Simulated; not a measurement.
# Mn2P8S4Pr2, a composed functional: a self-consistent calculation at fixed positions

Program: an electronic-structure code (development build), plane waves with its own PAW datasets. The cell is a stack of two films. It was generated, and needn't be a real material.

## Input

Lengths are in Å, energies in eV and positions fractional. Keys for the starting density, mixing and convergence are left out.

```yaml
crystal:
  lattice:
    - [5.606288, -0.045381, -0.077267]
    - [2.760151, 5.237744, -0.1014]
    - [-0.151062, -0.12983, 10.472597]
  atoms:
    - { symbol: Mn, position: [0.635659, 0.420238, 0.365014] }
    - { symbol: Mn, position: [0.937599, 0.135396, 0.126352] }
    - { symbol: P, position: [0.771293, 0.794237, 0.152868] }
    - { symbol: P, position: [0.770089, 0.687481, 0.363176] }
    - { symbol: P, position: [0.12364, 0.42735, 0.089819] }
    - { symbol: P, position: [0.484249, 0.086539, 0.399577] }
    - { symbol: P, position: [0.42175, 0.778263, 0.07209] }
    - { symbol: P, position: [0.196923, 0.661972, 0.414833] }
    - { symbol: P, position: [0.488802, 0.44921, 0.177254] }
    - { symbol: P, position: [0.080305, 0.076351, 0.347851] }
    - { symbol: S, position: [0.212676, 0.883496, 0.614862] }
    - { symbol: S, position: [0.134687, 0.395459, 0.616316] }
    - { symbol: S, position: [0.664121, 0.886684, 0.64174] }
    - { symbol: S, position: [0.346209, 0.060314, 0.858437] }
    - { symbol: Pr, position: [0.630416, 0.398576, 0.792221] }
    - { symbol: Pr, position: [0.008176, 0.714156, 0.902761] }
kpoints:
  mp_grid: { grid: [4, 4, 2], shift: [0.0, 0.0, 0.0] }
magnetization:
  spin_polarized: false
scf:
  occupations: { method: fermi_dirac }
  lower_state_search: standard
hamiltonian:
  pseudopotentials: { kind: paw }
  xc: { exchange: r2scan, correlation: pbesol }
basis:
  ecutwfc: 500
```

## Result

- Free energy: -31457.5520 eV per cell, -1966.0970 eV per atom (its zero depends on the PAW datasets)
- Energy extrapolated to zero smearing: -31457.1414 eV per cell
- Valence electrons: 120
- k-points at the start of the run: 20
- Spin: not polarised

Electrons near each atom are the smooth valence density's integral over a sphere (radii in Å: Mn 1.40, P 1.39, S 1.32, Pr 1.40). The spheres may overlap, only waves up to 11 Å⁻¹ are summed, and the values aren't ionic charges.

| Atom | Electrons |
|---|---|
| Mn 1 | 15.35 |
| Mn 2 | 14.47 |
| P 3 | 4.91 |
| P 4 | 5.08 |
| P 5 | 4.88 |
| P 6 | 4.55 |
| P 7 | 4.86 |
| P 8 | 4.58 |
| P 9 | 5.12 |
| P 10 | 4.60 |
| S 11 | 5.13 |
| S 12 | 5.11 |
| S 13 | 5.11 |
| S 14 | 5.19 |
| Pr 15 | 10.29 |
| Pr 16 | 10.53 |

Long-wave Fourier components of the smooth valence density, as its integral over the cell times exp(-iG·r), in electrons:

| h k l | d, Å | Re | Im |
|---|---|---|---|
| 0 0 1 | 10.467 | 4.45 | -11.3 |
| 0 1 0 | 5.259 | -7.02 | -4.09 |
| 0 0 2 | 5.234 | -6.09 | 5.35 |
| 1 0 0 | 4.981 | 3.11 | 10.5 |
| 1 1 0 | 4.912 | 17.9 | -4.81 |
| 0 1 -1 | 4.746 | 14.7 | -0.16 |
| 0 1 1 | 4.653 | -2.65 | 2.15 |
| 1 0 -1 | 4.521 | 4.60 | 1.85 |
| 1 1 -1 | 4.510 | 9.68 | 16.5 |
| 1 0 1 | 4.474 | 23.8 | -3.22 |
| 1 1 1 | 4.385 | -6.87 | -11.1 |
| 0 1 -2 | 3.756 | 7.43 | 24.8 |
| 0 1 2 | 3.665 | 1.04 | -8.28 |
| 1 1 -2 | 3.648 | -3.08 | 0.38 |

This state isn't known to be the ground state.
